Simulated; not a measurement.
# Br2MnF6, r2SCAN: a self-consistent calculation at fixed positions

Program: an electronic-structure code (development build), plane waves with its own PAW datasets. The cell is a known structure type with other elements put in, at an estimated volume. It was generated, and needn't be a real material.

## Input

Lengths are in Å, energies in eV and positions fractional. Keys for the starting density, mixing and convergence are left out.

```yaml
crystal:
  lattice:
    - [0.0, 4.003163, 4.003163]
    - [4.003163, 0.0, 4.003163]
    - [4.003163, 4.003163, 0.0]
  atoms:
    - { symbol: Br, position: [0.25, 0.25, 0.25] }
    - { symbol: Br, position: [0.75, 0.75, 0.75] }
    - { symbol: Mn, position: [0.0, 0.0, 0.0] }
    - { symbol: F, position: [0.795, 0.205, 0.205] }
    - { symbol: F, position: [0.205, 0.795, 0.205] }
    - { symbol: F, position: [0.205, 0.795, 0.795] }
    - { symbol: F, position: [0.795, 0.205, 0.795] }
    - { symbol: F, position: [0.205, 0.205, 0.795] }
    - { symbol: F, position: [0.795, 0.795, 0.205] }
kpoints:
  mp_grid: { grid: [4, 4, 4], shift: [0.0, 0.0, 0.0] }
magnetization:
  spin_polarized: false
scf:
  occupations: { method: methfessel_paxton, width: 0.061 }
  lower_state_search: "off"
hamiltonian:
  pseudopotentials: { kind: paw }
  xc: r2scan
basis:
  ecutwfc: 500
```

## Result

- Free energy: -14339.9271 eV per cell, -1593.3252 eV per atom (its zero depends on the PAW datasets)
- Energy extrapolated to zero smearing: -14339.9281 eV per cell
- Valence electrons: 71
- k-points at the start of the run: 8
- Spin: not polarised

Electrons near each atom are the smooth valence density's integral over a sphere (radii in Å: Br 1.40, Mn 1.40, F 0.96). The spheres may overlap, only waves up to 11 Å⁻¹ are summed, and the values aren't ionic charges.

| Atom | Electrons |
|---|---|
| Br 1 | 5.71 |
| Br 2 | 5.71 |
| Mn 3 | 20.43 |
| F 4 | 6.78 |
| F 5 | 6.78 |
| F 6 | 6.78 |
| F 7 | 6.78 |
| F 8 | 6.78 |
| F 9 | 6.78 |

Long-wave Fourier components of the smooth valence density, as its integral over the cell times exp(-iG·r), in electrons:

| h k l | d, Å | Re | Im |
|---|---|---|---|
| 0 0 1 | 4.622 | 22.7 | 0.00 |
| 0 1 0 | 4.622 | 22.7 | 0.00 |
| 1 0 0 | 4.622 | 22.7 | 0.00 |
| 1 1 1 | 4.622 | 22.7 | 0.00 |
| 0 1 1 | 4.003 | 17.4 | 0.00 |
| 1 0 1 | 4.003 | 17.4 | 0.00 |
| 1 1 0 | 4.003 | 17.4 | 0.00 |
| 0 1 -1 | 2.831 | 7.44 | 0.00 |
| 1 0 -1 | 2.831 | 7.44 | 0.00 |
| 1 1 2 | 2.831 | 7.44 | 0.00 |
| 1 2 1 | 2.831 | 7.44 | 0.00 |
| 1 -1 0 | 2.831 | 7.44 | 0.00 |
| 2 1 1 | 2.831 | 7.44 | 0.00 |
| 0 1 2 | 2.414 | 6.89 | 0.00 |

This state isn't known to be the ground state.
